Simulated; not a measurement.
# GaRh, a composed functional: a self-consistent calculation at fixed positions

Program: an electronic-structure code (development build), plane waves with its own PAW datasets. The cell is a known structure type with other elements put in, at an estimated volume. It was generated, and needn't be a real material.

## Input

Lengths are in Å, energies in eV and positions fractional. Keys for the starting density, mixing and convergence are left out.

```yaml
crystal:
  lattice:
    - [3.1365, 0.0, 0.0]
    - [0.0, 3.1365, 0.0]
    - [0.0, 0.0, 3.1365]
  atoms:
    - { symbol: Ga, position: [0.0, 0.0, 0.0] }
    - { symbol: Rh, position: [0.5, 0.5, 0.5], spin: 1.0 }
kpoints:
  mp_grid: { grid: [6, 6, 6], shift: [0, 0, 0] }
magnetization:
  spin_polarized: true
scf:
  occupations: { method: fermi_dirac, width: 0.0155 }
hamiltonian:
  pseudopotentials: { kind: paw }
  xc:
    exchange: hjs_pbesol
    correlation: pbesol
    exx: { coeff: 0.171, omega: 0.161 }
basis:
  ecutwfc: 420
```

## Result

- Free energy: -10104.6192 eV per cell, -5052.3096 eV per atom (its zero depends on the PAW datasets)
- Energy extrapolated to zero smearing: -10104.6191 eV per cell
- Valence electrons: 30
- k-points at the start of the run: 20
- Spin: collinear
- Total spin moment of the cell: about 0.1 μB

Electrons near each atom are the smooth valence density's integral over a sphere (radii in Å: Ga 1.40, Rh 1.40). The spheres may overlap, only waves up to 11 Å⁻¹ are summed, and the values aren't ionic charges. The spin moments are the program's own, from other spheres that don't overlap.

| Atom | Electrons | Spin moment, μB |
|---|---|---|
| Ga 1 | 12.15 | 0.02 |
| Rh 2 | 16.22 | 0.06 |

Long-wave Fourier components of the smooth valence density, as its integral over the cell times exp(-iG·r), in electrons:

| h k l | d, Å | Re | Im |
|---|---|---|---|
| 0 0 1 | 3.136 | -1.86 | 0.00 |
| 0 1 0 | 3.136 | -1.86 | 0.00 |
| 1 0 0 | 3.136 | -1.86 | 0.00 |
| 0 1 1 | 2.218 | 15.2 | 0.00 |
| 0 1 -1 | 2.218 | 15.2 | 0.00 |
| 1 0 1 | 2.218 | 15.2 | 0.00 |
| 1 0 -1 | 2.218 | 15.2 | 0.00 |
| 1 1 0 | 2.218 | 15.2 | 0.00 |
| 1 -1 0 | 2.218 | 15.2 | 0.00 |
| 1 1 1 | 1.811 | 0.77 | 0.00 |
| 1 1 -1 | 1.811 | 0.77 | 0.00 |
| 1 -1 1 | 1.811 | 0.77 | 0.00 |
| 1 -1 -1 | 1.811 | 0.77 | 0.00 |
| 0 0 2 | 1.568 | 9.85 | 0.00 |

This state isn't known to be the ground state.
